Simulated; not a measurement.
# Cd6As2, PBE: a self-consistent calculation at fixed positions

Program: an electronic-structure code (development build), plane waves with its own PAW datasets. The cell is a known structure type with other elements put in, then strained and with its atoms displaced. It was generated, and needn't be a real material.

## Input

Lengths are in Å, energies in eV and positions fractional. Keys for the starting density, mixing and convergence are left out.

```yaml
crystal:
  lattice:
    - [3.48062, 5.365292, 0.022175]
    - [3.445486, -5.342511, 0.00876]
    - [-0.021243, -0.005973, -4.761048]
  atoms:
    - { symbol: Cd, position: [0.815116, 0.219021, 0.763238] }
    - { symbol: Cd, position: [0.130495, 0.830056, 0.235862] }
    - { symbol: As, position: [0.37364, 0.614061, 0.775344] }
    - { symbol: As, position: [0.663054, 0.423726, 0.218335] }
    - { symbol: Cd, position: [0.307935, 0.131385, 0.742498] }
    - { symbol: Cd, position: [0.709576, 0.908747, 0.251796] }
    - { symbol: Cd, position: [0.14142, 0.344341, 0.246265] }
    - { symbol: Cd, position: [0.863487, 0.693968, 0.729267] }
kpoints:
  mp_grid: { grid: [3, 3, 4], shift: [0.5, 0.0, 0.0] }
magnetization:
  spin_polarized: false
scf:
  occupations: { method: methfessel_paxton, width: 0.0605 }
  lower_state_search: "off"
hamiltonian:
  pseudopotentials: { kind: paw }
  xc: pbe
basis:
  ecutwfc: 420
```

## Result

- Free energy: -59237.4508 eV per cell, -7404.6814 eV per atom (its zero depends on the PAW datasets)
- Energy extrapolated to zero smearing: -59237.4509 eV per cell
- Valence electrons: 150
- k-points at the start of the run: 19
- Spin: not polarised

Electrons near each atom are the smooth valence density's integral over a sphere (radii in Å: Cd 1.40, As 1.40). The spheres may overlap, only waves up to 11 Å⁻¹ are summed, and the values aren't ionic charges.

| Atom | Electrons |
|---|---|
| Cd 1 | 18.73 |
| Cd 2 | 18.74 |
| As 3 | 13.78 |
| As 4 | 13.81 |
| Cd 5 | 18.68 |
| Cd 6 | 18.69 |
| Cd 7 | 18.69 |
| Cd 8 | 18.76 |

Long-wave Fourier components of the smooth valence density, as its integral over the cell times exp(-iG·r), in electrons:

| h k l | d, Å | Re | Im |
|---|---|---|---|
| 1 0 0 | 5.833 | 14.9 | 5.41 |
| 0 1 0 | 5.798 | 1.09 | -0.73 |
| 1 -1 0 | 5.354 | 8.59 | -4.27 |
| 0 0 1 | 4.761 | 4.60 | -0.04 |
| 1 0 -1 | 3.704 | -0.02 | 7.22 |
| 0 1 -1 | 3.691 | -10.8 | 0.50 |
| 1 0 1 | 3.672 | -3.49 | -8.12 |
| 0 1 1 | 3.668 | 5.64 | -3.74 |
| 1 -1 -1 | 3.562 | -12.6 | 4.43 |
| 1 -1 1 | 3.553 | 7.88 | -1.40 |
| 1 1 0 | 3.463 | -3.84 | 3.99 |
| 2 -1 0 | 3.181 | -10.3 | -13.1 |
| 1 -2 0 | 3.164 | -16.0 | -12.4 |
| 2 0 0 | 2.916 | -40.6 | 0.10 |

This state isn't known to be the ground state.
